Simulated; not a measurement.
# Pb2Tl4Hf2S8, r2SCAN: a self-consistent calculation at fixed positions

Program: an electronic-structure code (development build), plane waves with its own PAW datasets. The cell is a known structure type with other elements put in, then strained and with its atoms displaced. It was generated, and needn't be a real material.

## Input

Lengths are in Å, energies in eV and positions fractional. Keys for the starting density, mixing and convergence are left out.

```yaml
crystal:
  lattice:
    - [-0.112365, 7.95233, -0.10699]
    - [7.532392, -4.081925, 0.147971]
    - [2.063544, 0.05291, -6.43363]
  atoms:
    - { symbol: Pb, position: [0.636244, 0.988015, 0.762327] }
    - { symbol: Pb, position: [0.402525, 0.000164, 0.2564] }
    - { symbol: Tl, position: [0.619447, 0.489879, 0.765744] }
    - { symbol: Tl, position: [0.124208, 0.505925, 0.727635] }
    - { symbol: Tl, position: [0.382353, 0.491701, 0.22018] }
    - { symbol: Tl, position: [0.874366, 0.504025, 0.269845] }
    - { symbol: Hf, position: [0.138342, 0.022182, 0.753928] }
    - { symbol: Hf, position: [0.866688, 0.997029, 0.23497] }
    - { symbol: S, position: [0.198386, 0.202871, 0.010522] }
    - { symbol: S, position: [0.004954, 0.799587, 0.52099] }
    - { symbol: S, position: [0.806091, 0.809016, 0.997969] }
    - { symbol: S, position: [0.977615, 0.180817, 0.492721] }
    - { symbol: S, position: [0.445293, 0.217365, 0.527165] }
    - { symbol: S, position: [0.220266, 0.787758, 0.974292] }
    - { symbol: S, position: [0.565047, 0.813146, 0.46334] }
    - { symbol: S, position: [0.763766, 0.201644, 0.048543] }
kpoints:
  mp_grid: { grid: [3, 3, 3], shift: [0.0, 0.5, 0.0] }
magnetization:
  spin_polarized: false
scf:
  occupations: { method: fermi_dirac }
  lower_state_search: "off"
hamiltonian:
  pseudopotentials: { kind: paw }
  xc: r2scan
basis:
  ecutwfc: 500
```

## Result

- Free energy: -108404.0477 eV per cell, -6775.2530 eV per atom (its zero depends on the PAW datasets)
- Energy extrapolated to zero smearing: -108404.0475 eV per cell
- Valence electrons: 180
- k-points at the start of the run: 14
- Spin: not polarised

Electrons near each atom are the smooth valence density's integral over a sphere (radii in Å: Pb 1.40, Tl 1.40, Hf 1.40, S 1.32). The spheres may overlap, only waves up to 11 Å⁻¹ are summed, and the values aren't ionic charges.

| Atom | Electrons |
|---|---|
| Pb 1 | 11.95 |
| Pb 2 | 11.96 |
| Tl 3 | 11.19 |
| Tl 4 | 11.18 |
| Tl 5 | 11.19 |
| Tl 6 | 11.20 |
| Hf 7 | 23.95 |
| Hf 8 | 24.15 |
| S 9 | 5.48 |
| S 10 | 5.36 |
| S 11 | 5.51 |
| S 12 | 5.45 |
| S 13 | 5.43 |
| S 14 | 5.35 |
| S 15 | 5.50 |
| S 16 | 5.48 |

Long-wave Fourier components of the smooth valence density, as its integral over the cell times exp(-iG·r), in electrons:

| h k l | d, Å | Re | Im |
|---|---|---|---|
| 0 1 0 | 7.145 | 39.5 | -2.61 |
| 1 -1 0 | 7.051 | 21.7 | 2.71 |
| 1 0 0 | 6.846 | 18.2 | 2.70 |
| 0 0 1 | 6.457 | 3.33 | -0.68 |
| 0 1 1 | 5.695 | 3.48 | -0.74 |
| 1 0 1 | 5.133 | 22.9 | 2.52 |
| 1 -1 -1 | 5.081 | -15.4 | -0.57 |
| 1 -1 1 | 4.497 | 21.6 | 5.36 |
| 1 0 -1 | 4.356 | -20.1 | -1.11 |
| 0 1 -1 | 4.214 | 0.85 | 0.73 |
| 1 -2 0 | 4.150 | 16.9 | 10.3 |
| 1 1 0 | 4.024 | 10.3 | 2.42 |
| 2 -1 0 | 3.974 | -5.87 | -0.56 |
| 1 -2 -1 | 3.954 | -17.5 | -6.97 |

This state isn't known to be the ground state.
